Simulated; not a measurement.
# Cr2S2, PBE: a self-consistent calculation at fixed positions

Program: an electronic-structure code (development build), plane waves with its own PAW datasets. The cell is a known structure type with other elements put in, at an estimated volume. It was generated, and needn't be a real material.

## Input

Lengths are in Å, energies in eV and positions fractional. Keys for the starting density, mixing and convergence are left out.

```yaml
crystal:
  lattice:
    - [5.29217727, 2.64608863, 2.64608863]
    - [2.64608863, 5.29217727, 2.64608863]
    - [2.64608863, 2.64608863, 5.29217727]
  atoms:
    - { symbol: Cr, position: [0.0, 0.0, 0.0], spin: 4.0 }
    - { symbol: Cr, position: [0.5, 0.5, 0.5], spin: -4.0 }
    - { symbol: S, position: [0.25, 0.25, 0.25] }
    - { symbol: S, position: [0.75, 0.75, 0.75] }
kpoints:
  mp_grid: { grid: [6, 6, 6], shift: [0.0, 0.0, 0.0] }
magnetization:
  spin_polarized: true
scf:
  occupations: { method: fermi_dirac, width: 0.0859 }
hamiltonian:
  pseudopotentials: { kind: paw }
  xc: pbe
basis:
  ecutwfc: 420
```

## Result

- Free energy: -8561.0712 eV per cell, -2140.2678 eV per atom (its zero depends on the PAW datasets)
- Energy extrapolated to zero smearing: -8561.0489 eV per cell
- Valence electrons: 40
- k-points at the start of the run: 32
- Spin: collinear
- Total spin moment of the cell: about -8.0 μB

Electrons near each atom are the smooth valence density's integral over a sphere (radii in Å: Cr 1.40, S 1.32). The spheres may overlap, only waves up to 11 Å⁻¹ are summed, and the values aren't ionic charges. The spin moments are the program's own, from other spheres that don't overlap.

| Atom | Electrons | Spin moment, μB |
|---|---|---|
| Cr 1 | 12.90 | -3.60 |
| Cr 2 | 12.90 | -3.60 |
| S 3 | 5.35 | 0.06 |
| S 4 | 5.35 | 0.06 |

Long-wave Fourier components of the smooth valence density, as the integral over the cell of the density times exp(-iG·r), in electrons:

| h k l | d, Å | Re | Im |
|---|---|---|---|
| 0 1 1 | 3.055 | 13.5 | 0.00 |
| 1 1 0 | 3.055 | 13.5 | 0.00 |
| 1 0 1 | 3.055 | 13.5 | 0.00 |
| 2 2 2 | 3.055 | 13.5 | 0.00 |
| 1 1 2 | 2.646 | 21.3 | 0.00 |
| 1 2 1 | 2.646 | 21.3 | 0.00 |
| 2 1 1 | 2.646 | 21.3 | 0.00 |
| 0 1 -1 | 1.871 | 13.6 | 0.00 |
| 1 0 -1 | 1.871 | 13.6 | 0.00 |
| 1 -1 0 | 1.871 | 13.6 | 0.00 |
| 2 3 3 | 1.871 | 13.6 | 0.00 |
| 3 3 2 | 1.871 | 13.6 | 0.00 |
| 3 2 3 | 1.871 | 13.6 | 0.00 |
| 0 0 2 | 1.596 | 9.94 | 0.00 |

This state isn't known to be the ground state.
